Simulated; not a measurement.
# Pb2O7N2F2, r2SCAN: a self-consistent calculation at fixed positions

Program: an electronic-structure code (development build), plane waves with its own PAW datasets. The cell is strained, with displaced atoms. It was generated, and needn't be a real material.

## Input

Lengths are in Å, energies in eV and positions fractional. Keys for the starting density, mixing and convergence are left out.

```yaml
crystal:
  lattice:
    - [-5.078611, -0.077215, 0.002399]
    - [-0.002277, -0.020599, 4.972208]
    - [0.111291, 7.488694, 2.454507]
  atoms:
    - { symbol: Pb, position: [0.007317, 0.135359, 0.765075] }
    - { symbol: Pb, position: [0.004012, 0.874119, 0.243125] }
    - { symbol: O, position: [0.493905, 0.28483, 0.763963] }
    - { symbol: O, position: [0.487178, 0.097515, 0.228956] }
    - { symbol: O, position: [0.27612, 0.663084, 0.629468] }
    - { symbol: O, position: [0.718966, 0.298868, 0.37468] }
    - { symbol: O, position: [0.70978, 0.702099, 0.625492] }
    - { symbol: O, position: [0.278952, 0.297789, 0.364976] }
    - { symbol: "N", position: [0.498227, 0.536586, 0.676477] }
    - { symbol: "N", position: [0.478576, 0.231409, 0.330377] }
    - { symbol: F, position: [0.742837, 0.792761, 0.992677] }
    - { symbol: F, position: [0.258506, 0.756659, 0.991856] }
    - { symbol: O, position: [0.994868, 0.29027, 0.002595] }
kpoints:
  mp_grid: { grid: [4, 4, 3], shift: [0.5, 0.5, 0.0] }
magnetization:
  spin_polarized: false
scf:
  occupations: { method: cold, width: 0.1429 }
  lower_state_search: "off"
hamiltonian:
  pseudopotentials: { kind: paw }
  xc: r2scan
basis:
  ecutwfc: 500
```

## Result

- Free energy: -30193.7285 eV per cell, -2322.5945 eV per atom (its zero depends on the PAW datasets)
- Energy extrapolated to zero smearing: -30193.7316 eV per cell
- Valence electrons: 94
- k-points at the start of the run: 24
- Spin: not polarised

Electrons near each atom are the smooth valence density's integral over a sphere (radii in Å: Pb 1.40, O 0.95, N 1.02, F 0.96). The spheres may overlap, only waves up to 11 Å⁻¹ are summed, and the values aren't ionic charges.

| Atom | Electrons |
|---|---|
| Pb 1 | 11.74 |
| Pb 2 | 11.71 |
| O 3 | 6.01 |
| O 4 | 6.13 |
| O 5 | 5.90 |
| O 6 | 5.81 |
| O 7 | 5.76 |
| O 8 | 6.27 |
| N 9 | 6.42 |
| N 10 | 7.25 |
| F 11 | 6.59 |
| F 12 | 6.58 |
| O 13 | 5.37 |

Long-wave Fourier components of the smooth valence density, as its integral over the cell times exp(-iG·r), in electrons:

| h k l | d, Å | Re | Im |
|---|---|---|---|
| 0 0 1 | 7.496 | 2.40 | 0.54 |
| 1 0 0 | 5.077 | 3.19 | -1.80 |
| 0 1 0 | 4.731 | 6.98 | -4.66 |
| 0 1 1 | 4.708 | 6.62 | -2.56 |
| 1 0 -1 | 4.264 | 11.3 | 0.46 |
| 1 0 1 | 4.146 | 10.4 | -0.36 |
| 0 0 2 | 3.748 | -15.0 | 1.60 |
| 0 1 -1 | 3.539 | 10.4 | 16.4 |
| 0 1 2 | 3.510 | 9.91 | 19.4 |
| 1 1 0 | 3.479 | 10.4 | 5.76 |
| 1 -1 -1 | 3.467 | 13.8 | -1.35 |
| 1 -1 0 | 3.444 | 12.3 | -2.56 |
| 1 1 1 | 3.437 | 12.6 | 2.46 |
| 1 0 -2 | 3.060 | 0.70 | 1.15 |

This state isn't known to be the ground state.
